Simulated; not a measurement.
# V2Sn2Br6, r2SCAN: a self-consistent calculation at fixed positions

Program: an electronic-structure code (development build), plane waves with its own PAW datasets. The cell is disordered. It was generated, and needn't be a real material.

## Input

Lengths are in Å, energies in eV and positions fractional. Keys for the starting density, mixing and convergence are left out.

```yaml
crystal:
  lattice:
    - [6.151587, 0.833373, 0.790768]
    - [-0.592511, 6.700676, 0.174008]
    - [0.177926, -0.013845, 6.721687]
  atoms:
    - { symbol: V, position: [0.117879, 0.082776, 0.120652] }
    - { symbol: V, position: [0.287424, 0.622883, 0.250215] }
    - { symbol: Sn, position: [0.722218, 0.155956, 0.861876] }
    - { symbol: Sn, position: [0.727457, 0.577197, 0.452846] }
    - { symbol: Br, position: [0.024526, 0.861976, 0.60731] }
    - { symbol: Br, position: [0.785525, 0.598673, 0.901281] }
    - { symbol: Br, position: [0.611419, 0.100997, 0.367888] }
    - { symbol: Br, position: [0.086319, 0.283585, 0.537263] }
    - { symbol: Br, position: [0.324569, 0.42087, 0.83439] }
    - { symbol: Br, position: [0.419283, 0.837667, 0.787308] }
kpoints:
  mp_grid: { grid: [3, 3, 3], shift: [0.5, 0.5, 0.5] }
magnetization:
  spin_polarized: false
scf:
  occupations: { method: fermi_dirac, width: 0.0519 }
  lower_state_search: "off"
hamiltonian:
  pseudopotentials: { kind: paw }
  xc: r2scan
basis:
  ecutwfc: 500
```

## Result

- Free energy: -34663.0238 eV per cell, -3466.3024 eV per atom (its zero depends on the PAW datasets)
- Energy extrapolated to zero smearing: -34662.9970 eV per cell
- Valence electrons: 96
- k-points at the start of the run: 14
- Spin: not polarised

Electrons near each atom are the smooth valence density's integral over a sphere (radii in Å: V 1.40, Sn 1.40, Br 1.40). The spheres may overlap, only waves up to 11 Å⁻¹ are summed, and the values aren't ionic charges.

| Atom | Electrons |
|---|---|
| V 1 | 11.40 |
| V 2 | 11.41 |
| Sn 3 | 11.93 |
| Sn 4 | 11.90 |
| Br 5 | 6.10 |
| Br 6 | 6.09 |
| Br 7 | 6.01 |
| Br 8 | 6.08 |
| Br 9 | 6.07 |
| Br 10 | 6.10 |

Long-wave Fourier components of the smooth valence density, as its integral over the cell times exp(-iG·r), in electrons:

| h k l | d, Å | Re | Im |
|---|---|---|---|
| 0 1 0 | 6.720 | -1.77 | -1.19 |
| 0 0 1 | 6.645 | -0.52 | 1.15 |
| 1 0 0 | 6.178 | 1.86 | 2.39 |
| 1 0 1 | 4.910 | -14.1 | -8.94 |
| 0 1 1 | 4.759 | 15.3 | -4.63 |
| 0 1 -1 | 4.692 | 5.49 | -12.3 |
| 1 1 0 | 4.658 | 11.2 | -5.80 |
| 1 -1 0 | 4.446 | 2.02 | 3.55 |
| 1 0 -1 | 4.218 | 12.4 | -3.62 |
| 1 1 1 | 4.058 | 3.36 | -0.63 |
| 1 -1 1 | 3.878 | -1.20 | 0.97 |
| 1 1 -1 | 3.610 | 12.7 | 7.13 |
| 1 -1 -1 | 3.536 | -3.51 | 10.5 |
| 0 2 0 | 3.360 | 5.20 | -27.7 |

This state isn't known to be the ground state.
